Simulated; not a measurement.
# DyN, r2SCAN: a self-consistent calculation at fixed positions

Program: an electronic-structure code (development build), plane waves with its own PAW datasets. The cell is a known structure type with other elements put in, at an estimated volume. It was generated, and needn't be a real material.

## Input

Lengths are in Å, energies in eV and positions fractional. Keys for the starting density, mixing and convergence are left out.

```yaml
crystal:
  lattice:
    - [0.0, 2.501819, 2.501819]
    - [2.501819, 0.0, 2.501819]
    - [2.501819, 2.501819, 0.0]
  atoms:
    - { symbol: Dy, position: [0.0, 0.0, 0.0] }
    - { symbol: "N", position: [0.5, 0.5, 0.5] }
kpoints:
  mp_grid: { grid: [6, 6, 6], shift: [0.0, 0.0, 0.0] }
magnetization:
  spin_polarized: false
scf:
  occupations: { method: methfessel_paxton, width: 0.0151 }
hamiltonian:
  pseudopotentials: { kind: paw }
  xc: r2scan
basis:
  ecutwfc: 500
```

## Result

- Free energy: -11001.4084 eV per cell, -5500.7042 eV per atom (its zero depends on the PAW datasets)
- Energy extrapolated to zero smearing: -11001.4085 eV per cell
- Valence electrons: 25
- k-points at the start of the run: 112 (the crystal's symmetry wasn't imposed)
- Spin: not polarised

Electrons near each atom are the smooth valence density's integral over a sphere (radii in Å: Dy 1.40, N 1.02). The spheres may overlap, only waves up to 11 Å⁻¹ are summed, and the values aren't ionic charges.

| Atom | Electrons |
|---|---|
| Dy 1 | 17.85 |
| N 2 | 4.78 |

Long-wave Fourier components of the smooth valence density, as its integral over the cell times exp(-iG·r), in electrons:

| h k l | d, Å | Re | Im |
|---|---|---|---|
| 0 0 1 | 2.889 | 8.84 | 0.00 |
| 0 1 0 | 2.889 | 8.84 | 0.00 |
| 1 0 0 | 2.889 | 8.84 | 0.00 |
| 1 1 1 | 2.889 | 8.85 | 0.00 |
| 0 1 1 | 2.502 | 13.8 | 0.00 |
| 1 0 1 | 2.502 | 13.8 | 0.00 |
| 1 1 0 | 2.502 | 13.8 | 0.00 |
| 0 1 -1 | 1.769 | 8.74 | 0.00 |
| 1 0 -1 | 1.769 | 8.75 | 0.00 |
| 1 1 2 | 1.769 | 8.76 | 0.00 |
| 1 2 1 | 1.769 | 8.76 | 0.00 |
| 1 -1 0 | 1.769 | 8.75 | 0.00 |
| 2 1 1 | 1.769 | 8.76 | 0.00 |
| 0 1 2 | 1.509 | 4.54 | 0.00 |

This state isn't known to be the ground state.
